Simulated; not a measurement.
# PtI, r2SCAN: a self-consistent calculation at fixed positions

Program: an electronic-structure code (development build), plane waves with its own PAW datasets. The cell is a known structure type with other elements put in, at an estimated volume. It was generated, and needn't be a real material.

## Input

Lengths are in Å, energies in eV and positions fractional. Keys for the starting density, mixing and convergence are left out.

```yaml
crystal:
  lattice:
    - [4.051962, 0.0, 0.0]
    - [0.0, 4.051962, 0.0]
    - [0.0, 0.0, 4.051962]
  atoms:
    - { symbol: Pt, position: [0.5, 0.5, 0.5] }
    - { symbol: I, position: [0.0, 0.0, 0.0] }
kpoints:
  mp_grid: { grid: [5, 5, 5], shift: [0.5, 0.5, 0.5] }
magnetization:
  spin_polarized: false
scf:
  occupations: { method: fermi_dirac, width: 0.0284 }
  lower_state_search: "off"
hamiltonian:
  pseudopotentials: { kind: paw }
  xc: r2scan
basis:
  ecutwfc: 500
```

## Result

- Free energy: -20061.6570 eV per cell, -10030.8285 eV per atom (its zero depends on the PAW datasets)
- Energy extrapolated to zero smearing: -20061.6464 eV per cell
- Valence electrons: 35
- k-points at the start of the run: 10
- Spin: not polarised

Electrons near each atom are the smooth valence density's integral over a sphere (radii in Å: Pt 1.40, I 1.40). The spheres may overlap, only waves up to 11 Å⁻¹ are summed, and the values aren't ionic charges.

| Atom | Electrons |
|---|---|
| Pt 1 | 16.45 |
| I 2 | 14.88 |

Long-wave Fourier components of the smooth valence density, as its integral over the cell times exp(-iG·r), in electrons:

| h k l | d, Å | Re | Im |
|---|---|---|---|
| 0 0 1 | 4.052 | -1.05 | 0.00 |
| 0 1 0 | 4.052 | -1.05 | 0.00 |
| 1 0 0 | 4.052 | -1.05 | 0.00 |
| 0 1 1 | 2.865 | 20.1 | 0.00 |
| 0 1 -1 | 2.865 | 20.1 | 0.00 |
| 1 0 1 | 2.865 | 20.1 | 0.00 |
| 1 0 -1 | 2.865 | 20.1 | 0.00 |
| 1 1 0 | 2.865 | 20.1 | 0.00 |
| 1 -1 0 | 2.865 | 20.1 | 0.00 |
| 1 1 1 | 2.339 | -0.43 | 0.00 |
| 1 1 -1 | 2.339 | -0.43 | 0.00 |
| 1 -1 1 | 2.339 | -0.43 | 0.00 |
| 1 -1 -1 | 2.339 | -0.43 | 0.00 |
| 0 0 2 | 2.026 | 13.2 | 0.00 |

This state isn't known to be the ground state.
